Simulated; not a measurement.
# ScNd, PBE: a self-consistent calculation at fixed positions

Program: an electronic-structure code (development build), plane waves with its own PAW datasets. The cell is a known structure type with other elements put in, at an estimated volume. It was generated, and needn't be a real material.

## Input

Lengths are in Å, energies in eV and positions fractional. Keys for the starting density, mixing and convergence are left out.

```yaml
crystal:
  lattice:
    - [0.0, 2.983798, 2.983798]
    - [2.983798, 0.0, 2.983798]
    - [2.983798, 2.983798, 0.0]
  atoms:
    - { symbol: Sc, position: [0.0, 0.0, 0.0] }
    - { symbol: Nd, position: [0.5, 0.5, 0.5] }
kpoints:
  mp_grid: { grid: [5, 5, 5], shift: [0.0, 0.0, 0.0] }
magnetization:
  spin_polarized: false
scf:
  occupations: { method: gaussian, width: 0.0948 }
  lower_state_search: "off"
hamiltonian:
  pseudopotentials: { kind: paw }
  xc: pbe
basis:
  ecutwfc: 420
```

## Result

- Free energy: -9463.4780 eV per cell, -4731.7390 eV per atom (its zero depends on the PAW datasets)
- Energy extrapolated to zero smearing: -9463.4223 eV per cell
- Valence electrons: 25
- k-points at the start of the run: 10
- Spin: not polarised

Electrons near each atom are the smooth valence density's integral over a sphere (radii in Å: Sc 1.40, Nd 1.40). The spheres may overlap, only waves up to 11 Å⁻¹ are summed, and the values aren't ionic charges.

| Atom | Electrons |
|---|---|
| Sc 1 | 9.71 |
| Nd 2 | 11.72 |

Long-wave Fourier components of the smooth valence density, as its integral over the cell times exp(-iG·r), in electrons:

| h k l | d, Å | Re | Im |
|---|---|---|---|
| 0 0 1 | 3.445 | -0.60 | 0.00 |
| 0 1 0 | 3.445 | -0.60 | 0.00 |
| 1 0 0 | 3.445 | -0.60 | 0.00 |
| 1 1 1 | 3.445 | -0.60 | 0.00 |
| 0 1 1 | 2.984 | 12.7 | 0.00 |
| 1 0 1 | 2.984 | 12.7 | 0.00 |
| 1 1 0 | 2.984 | 12.7 | 0.00 |
| 0 1 -1 | 2.110 | 8.06 | 0.00 |
| 1 0 -1 | 2.110 | 8.06 | 0.00 |
| 1 1 2 | 2.110 | 8.06 | 0.00 |
| 1 -1 0 | 2.110 | 8.06 | 0.00 |
| 1 2 1 | 2.110 | 8.06 | 0.00 |
| 2 1 1 | 2.110 | 8.06 | 0.00 |
| 0 1 2 | 1.799 | 1.20 | 0.00 |

This state isn't known to be the ground state.
